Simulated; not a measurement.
# LiZnP, HSE06: a self-consistent calculation at fixed positions

Program: an electronic-structure code (development build), plane waves with its own PAW datasets. The cell is strained, with displaced atoms. It was generated, and needn't be a real material.

## Input

Lengths are in Å, energies in eV and positions fractional. Keys for the starting density, mixing and convergence are left out.

```yaml
crystal:
  lattice:
    - [-0.040058, 2.944696, 2.911148]
    - [2.918403, -0.004519, 2.875608]
    - [2.900619, 2.891372, 0.013266]
  atoms:
    - { symbol: Li, position: [0.725103, 0.725256, 0.793716] }
    - { symbol: Zn, position: [0.250543, 0.282475, 0.243975] }
    - { symbol: P, position: [0.986237, 0.000906, 0.964641] }
kpoints:
  mp_grid: { grid: [3, 3, 3], shift: [0, 0, 0] }
magnetization:
  spin_polarized: false
scf:
  occupations: { method: fermi_dirac }
hamiltonian:
  pseudopotentials: { kind: paw }
  xc: hse06
basis:
  ecutwfc: 420
```

## Result

The hybrid ran on the mesh above. Its free energy and density were then corrected to a 5×5×5 mesh, by adding the change that a PBE run showed between the two meshes.

- Free energy: -4281.5752 eV per cell, -1427.1917 eV per atom (its zero depends on the PAW datasets)
- Valence electrons: 20
- k-points at the start of the run: 14
- Spin: not polarised

Electrons near each atom are the smooth valence density's integral over a sphere (radii in Å: Li 1.40, Zn 1.40, P 1.39). The spheres may overlap, only waves up to 11 Å⁻¹ are summed, and the values aren't ionic charges.

| Atom | Electrons |
|---|---|
| Li 1 | 2.96 |
| Zn 2 | 11.26 |
| P 3 | 4.63 |

Long-wave Fourier components of the smooth valence density, as the integral over the cell of the density times exp(-iG·r), in electrons:

| h k l | d, Å | Re | Im |
|---|---|---|---|
| 1 0 0 | 3.412 | 2.02 | -6.83 |
| 0 1 0 | 3.357 | 0.18 | -6.81 |
| 1 1 1 | 3.351 | 3.72 | 7.50 |
| 0 0 1 | 3.330 | 3.08 | -6.48 |
| 0 1 1 | 2.929 | -8.34 | 1.99 |
| 1 0 1 | 2.920 | -8.49 | 0.48 |
| 1 1 0 | 2.886 | -8.14 | 1.28 |
| 1 -1 0 | 2.088 | 8.40 | 1.37 |
| 2 1 1 | 2.070 | 8.33 | -0.74 |
| 1 0 -1 | 2.064 | 8.30 | 0.33 |
| 1 2 1 | 2.048 | 7.87 | -2.04 |
| 1 1 2 | 2.048 | 8.26 | -1.08 |
| 0 1 -1 | 2.036 | 7.98 | -1.00 |
| 1 -1 -1 | 1.779 | -0.61 | 4.33 |

This state isn't known to be the ground state.
